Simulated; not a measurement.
# Al3P3, r2SCAN: a self-consistent calculation at fixed positions

Program: an electronic-structure code (development build), plane waves with its own PAW datasets. The cell is a crystal's, with a point defect. It was generated, and needn't be a real material.

## Input

Lengths are in Å, energies in eV and positions fractional. Keys for the starting density, mixing and convergence are left out.

```yaml
crystal:
  lattice:
    - [3.61903, 0.009164, -0.001207]
    - [-1.801579, 3.116411, 0.005316]
    - [-1.809889, 1.049358, 8.983539]
  atoms:
    - { symbol: Al, position: [0.142779, 0.866785, 0.39002] }
    - { symbol: Al, position: [0.874669, 0.128095, 0.613352] }
    - { symbol: P, position: [0.1828, 0.753745, 0.659242] }
    - { symbol: P, position: [0.778278, 0.204497, 0.347639] }
    - { symbol: Al, position: [0.29935, 0.694536, 0.895232] }
    - { symbol: P, position: [0.03269, 0.023794, 0.994377] }
kpoints:
  mp_grid: { grid: [6, 6, 2], shift: [0.0, 0.5, 0.5] }
magnetization:
  spin_polarized: false
scf:
  occupations: { method: fermi_dirac }
  lower_state_search: "off"
hamiltonian:
  pseudopotentials: { kind: paw }
  xc: r2scan
total_charge: -2
basis:
  ecutwfc: 500
```

## Result

- Free energy: -3880.1565 eV per cell, -646.6928 eV per atom (its zero depends on the PAW datasets)
- Energy extrapolated to zero smearing: -3880.1185 eV per cell
- Valence electrons: 26
- k-points at the start of the run: 36
- Spin: not polarised

Electrons near each atom are the smooth valence density's integral over a sphere (radii in Å: Al 1.40, P 1.39). The spheres may overlap, only waves up to 11 Å⁻¹ are summed, and the values aren't ionic charges.

| Atom | Electrons |
|---|---|
| Al 1 | 3.28 |
| Al 2 | 3.35 |
| P 3 | 5.70 |
| P 4 | 5.41 |
| Al 5 | 3.04 |
| P 6 | 5.04 |

Long-wave Fourier components of the smooth valence density, as its integral over the cell times exp(-iG·r), in electrons:

| h k l | d, Å | Re | Im |
|---|---|---|---|
| 0 0 1 | 8.981 | -2.36 | 1.85 |
| 0 0 2 | 4.491 | 1.73 | 1.72 |
| 1 0 0 | 3.117 | 3.87 | -0.91 |
| 1 -1 -1 | 3.104 | 3.30 | 0.34 |
| 0 1 0 | 3.099 | 3.21 | 0.32 |
| 1 0 -1 | 3.055 | -2.30 | -1.40 |
| 0 1 1 | 3.042 | -2.04 | -0.31 |
| 1 -1 0 | 3.042 | -2.06 | 0.29 |
| 0 0 3 | 2.994 | 5.86 | 0.42 |
| 1 0 1 | 2.845 | 3.14 | -0.40 |
| 1 -1 -2 | 2.836 | 3.54 | 0.33 |
| 0 1 -1 | 2.829 | 3.39 | 0.47 |
| 1 0 -2 | 2.711 | 2.97 | 0.03 |
| 0 1 2 | 2.704 | 3.32 | 0.09 |

This state isn't known to be the ground state.
